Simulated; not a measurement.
# PdCrO2, PBE: a self-consistent calculation at fixed positions

Program: an electronic-structure code (development build), plane waves with its own PAW datasets. The cell is a known structure type with other elements put in, at an estimated volume. It was generated, and needn't be a real material.

## Input

Lengths are in Å, energies in eV and positions fractional. Keys for the starting density, mixing and convergence are left out.

```yaml
crystal:
  lattice:
    - [1.43907985, 2.49255707, 0.0]
    - [-1.43907985, 2.49255707, 0.0]
    - [0.0, -1.66170505, 6.02946614]
  atoms:
    - { symbol: Pd, position: [0.0, 0.0, 0.0], spin: 1, spin_axis: [1.0, 0.0, 0.0] }
    - { symbol: Cr, position: [0.5, 0.5, 0.5], spin: 3, spin_axis: [-0.5, 0.86602, 0.0] }
    - { symbol: O, position: [0.11215, 0.11215, 0.33645] }
    - { symbol: O, position: [0.88785, 0.88785, 0.66355] }
kpoints:
  mp_grid: { grid: [7, 7, 3], shift: [0.0, 0.0, 0.5] }
magnetization:
  noncollinear: true
  spin_orbit: false
scf:
  occupations: { method: methfessel_paxton, width: 0.0508 }
hamiltonian:
  pseudopotentials: { kind: paw }
  xc: pbe
basis:
  ecutwfc: 420
```

## Result

- Free energy: -11485.8039 eV per cell, -2871.4510 eV per atom (its zero depends on the PAW datasets)
- Energy extrapolated to zero smearing: -11485.8038 eV per cell
- Valence electrons: 44
- k-points at the start of the run: 44
- Spin: spinor wavefunctions
- Total spin moment of the cell: about (-1.4, 2.4, 0.0) μB

Electrons near each atom are the smooth valence density's integral over a sphere (radii in Å: Pd 1.40, Cr 1.40, O 0.95). The spheres may overlap, only waves up to 11 Å⁻¹ are summed, and the values aren't ionic charges. The spin moments are the program's own, under a smooth weight round each atom that overlaps its neighbours', so an atom can show some of a neighbour's spin and they needn't add up to the total.

| Atom | Electrons | Spin moment (x, y, z), μB |
|---|---|---|
| Pd 1 | 17.35 | 0.02, -0.04, 0.00 |
| Cr 2 | 14.67 | -1.26, 2.10, 0.00 |
| O 3 | 5.80 | -0.23, 0.38, 0.00 |
| O 4 | 5.80 | -0.23, 0.38, 0.00 |

Long-wave Fourier components of the smooth valence density, as its integral over the cell times exp(-iG·r), in electrons:

| h k l | d, Å | Re | Im |
|---|---|---|---|
| 0 0 1 | 6.029 | -2.15 | 0.00 |
| 0 0 2 | 3.015 | 17.0 | 0.00 |
| 0 1 0 | 2.469 | 7.37 | 0.00 |
| 1 1 -1 | 2.469 | 7.37 | 0.00 |
| 1 0 0 | 2.469 | 7.37 | 0.00 |
| 0 1 -1 | 2.403 | 18.5 | 0.00 |
| 1 1 0 | 2.403 | 18.5 | 0.00 |
| 1 0 -1 | 2.403 | 18.5 | 0.00 |
| 0 1 1 | 2.183 | 9.23 | 0.00 |
| 1 1 -2 | 2.183 | 9.23 | 0.00 |
| 1 0 1 | 2.183 | 9.23 | 0.00 |
| 1 1 1 | 2.053 | -4.92 | 0.00 |
| 0 1 -2 | 2.053 | -4.92 | 0.00 |
| 1 0 -2 | 2.053 | -4.92 | 0.00 |

This state isn't known to be the ground state.
